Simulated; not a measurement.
# S8Tl4Au2P2, a composed functional: a self-consistent calculation at fixed positions

Program: an electronic-structure code (development build), plane waves with its own PAW datasets. The cell is strained, with displaced atoms. It was generated, and needn't be a real material.

## Input

Lengths are in Å, energies in eV and positions fractional. Keys for the starting density, mixing and convergence are left out.

```yaml
crystal:
  lattice:
    - [6.430364, -0.014465, -0.027195]
    - [-0.014935, 6.69068, -0.010774]
    - [-0.651549, -0.013439, 9.398132]
  atoms:
    - { symbol: S, position: [0.863217, 0.481423, 0.232731] }
    - { symbol: S, position: [0.13001, 0.988513, 0.769622] }
    - { symbol: S, position: [0.145331, 0.538537, 0.787906] }
    - { symbol: S, position: [0.870836, 0.974544, 0.243362] }
    - { symbol: Tl, position: [0.413693, 0.212941, 0.133901] }
    - { symbol: Tl, position: [0.580186, 0.759769, 0.853587] }
    - { symbol: S, position: [0.307465, 0.237628, 0.497601] }
    - { symbol: S, position: [0.699617, 0.745622, 0.479574] }
    - { symbol: Au, position: [0.986428, 0.519244, 0.010868] }
    - { symbol: Au, position: [0.019389, 0.011821, 0.014001] }
    - { symbol: P, position: [0.256278, 0.264876, 0.743242] }
    - { symbol: P, position: [0.748209, 0.729515, 0.273725] }
    - { symbol: Tl, position: [0.78774, 0.312295, 0.549866] }
    - { symbol: Tl, position: [0.172384, 0.779017, 0.444551] }
    - { symbol: S, position: [0.59331, 0.259292, 0.818985] }
    - { symbol: S, position: [0.42777, 0.767317, 0.149655] }
kpoints:
  mp_grid: { grid: [3, 3, 2], shift: [0.5, 0.0, 0.5] }
magnetization:
  spin_polarized: false
scf:
  occupations: { method: fermi_dirac }
  lower_state_search: "off"
hamiltonian:
  pseudopotentials: { kind: paw }
  xc: { exchange: { rpw86: 0.42, pbe: 0.58 }, correlation: pbesol }
basis:
  ecutwfc: 420
```

## Result

- Free energy: -81193.4218 eV per cell, -5074.5889 eV per atom (its zero depends on the PAW datasets)
- Energy extrapolated to zero smearing: -81193.4170 eV per cell
- Valence electrons: 148
- k-points at the start of the run: 9
- Spin: not polarised

Electrons near each atom are the smooth valence density's integral over a sphere (radii in Å: S 1.32, Tl 1.40, Au 1.40, P 1.39). The spheres may overlap, only waves up to 11 Å⁻¹ are summed, and the values aren't ionic charges.

| Atom | Electrons |
|---|---|
| S 1 | 5.76 |
| S 2 | 5.43 |
| S 3 | 5.49 |
| S 4 | 5.74 |
| Tl 5 | 11.15 |
| Tl 6 | 11.14 |
| S 7 | 5.15 |
| S 8 | 5.48 |
| Au 9 | 17.85 |
| Au 10 | 17.77 |
| P 11 | 5.10 |
| P 12 | 6.14 |
| Tl 13 | 11.18 |
| Tl 14 | 11.18 |
| S 15 | 5.24 |
| S 16 | 5.24 |

Long-wave Fourier components of the smooth valence density, as the integral over the cell of the density times exp(-iG·r), in electrons:

| h k l | d, Å | Re | Im |
|---|---|---|---|
| 0 0 1 | 9.395 | 24.8 | -3.00 |
| 0 1 0 | 6.691 | 0.83 | 3.52 |
| 1 0 0 | 6.413 | 23.0 | 0.46 |
| 1 0 -1 | 5.488 | 11.3 | 1.03 |
| 0 1 -1 | 5.458 | -1.92 | 4.35 |
| 0 1 1 | 5.442 | 8.37 | -3.11 |
| 1 0 1 | 5.125 | 16.5 | -7.52 |
| 0 0 2 | 4.698 | 24.2 | -1.75 |
| 1 -1 0 | 4.641 | -0.46 | -13.5 |
| 1 1 0 | 4.619 | -3.96 | -6.30 |
| 1 -1 -1 | 4.247 | 18.1 | 4.37 |
| 1 1 -1 | 4.239 | -18.7 | -3.28 |
| 1 -1 1 | 4.079 | 0.35 | 2.23 |
| 1 1 1 | 4.058 | -7.05 | 2.24 |

This state isn't known to be the ground state.
